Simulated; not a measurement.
# Cr4H4, a composed functional: a self-consistent calculation at fixed positions

Program: an electronic-structure code (development build), plane waves with its own PAW datasets. The cell is a known structure type with other elements put in, at an estimated volume. It was generated, and needn't be a real material.

## Input

Lengths are in Å, energies in eV and positions fractional. Keys for the starting density, mixing and convergence are left out.

```yaml
crystal:
  lattice:
    - [1.426596, 2.470936, 4.550512]
    - [-1.426596, 2.470936, 0.0]
    - [1.426596, 2.470936, -4.550512]
  atoms:
    - { symbol: Cr, position: [0.166665, 0.33334, 0.166665], spin: 3.0 }
    - { symbol: Cr, position: [0.666665, 0.33334, 0.666665], spin: -3.0 }
    - { symbol: Cr, position: [0.08333, 0.66667, 0.58333], spin: 3.0 }
    - { symbol: Cr, position: [0.58333, 0.66667, 0.08333], spin: -3.0 }
    - { symbol: H, position: [0.359165, 0.33334, 0.974165] }
    - { symbol: H, position: [0.859165, 0.33334, 0.474165] }
    - { symbol: H, position: [0.27583, 0.66667, 0.39083] }
    - { symbol: H, position: [0.77583, 0.66667, 0.89083] }
kpoints:
  mp_grid: { grid: [4, 7, 4], shift: [0.5, 0.5, 0.5] }
magnetization:
  spin_polarized: true
scf:
  occupations: { method: fermi_dirac, width: 0.0162 }
hamiltonian:
  pseudopotentials: { kind: paw }
  xc: { exchange: { rpbe: 0.33, pbe: 0.67 }, correlation: pbe }
basis:
  ecutwfc: 420
```

## Result

- Free energy: -13578.8211 eV per cell, -1697.3526 eV per atom (its zero depends on the PAW datasets)
- Energy extrapolated to zero smearing: -13578.8186 eV per cell
- Valence electrons: 60
- k-points at the start of the run: 56
- Spin: collinear
- Total spin moment of the cell: about 0.0 μB

Electrons near each atom are the smooth valence density's integral over a sphere (radii in Å: Cr 1.40, H 0.66). The spheres may overlap, only waves up to 11 Å⁻¹ are summed, and the values aren't ionic charges. The spin moments are the program's own, from other spheres that don't overlap.

| Atom | Electrons | Spin moment, μB |
|---|---|---|
| Cr 1 | 13.67 | 1.10 |
| Cr 2 | 13.67 | -1.10 |
| Cr 3 | 13.67 | 0.93 |
| Cr 4 | 13.67 | -0.93 |
| H 5 | 0.81 | 0.00 |
| H 6 | 0.81 | 0.00 |
| H 7 | 0.81 | 0.00 |
| H 8 | 0.81 | 0.00 |

Long-wave Fourier components of the smooth valence density, as the integral over the cell of the density times exp(-iG·r), in electrons:

| h k l | d, Å | Re | Im |
|---|---|---|---|
| 1 0 1 | 2.471 | -17.2 | -0.01 |
| 0 1 0 | 2.471 | -17.2 | -0.01 |
| 1 1 1 | 2.471 | -17.2 | 0.01 |
| 2 0 -2 | 2.275 | 30.2 | 2.00 |
| 0 0 2 | 2.171 | 1.10 | -23.5 |
| 2 0 0 | 2.171 | -1.12 | -23.4 |
| 0 1 2 | 2.171 | -1.12 | 23.5 |
| 2 1 0 | 2.171 | 1.11 | 23.5 |
| 1 1 -1 | 2.171 | -1.12 | -23.5 |
| 1 -1 -1 | 2.171 | 1.11 | 23.5 |
| 1 0 -3 | 1.674 | -10.7 | -0.65 |
| 3 0 -1 | 1.674 | -10.7 | -0.65 |
| 1 -1 -3 | 1.674 | -10.7 | -0.67 |
| 3 1 -1 | 1.674 | -10.7 | -0.65 |

This state isn't known to be the ground state.
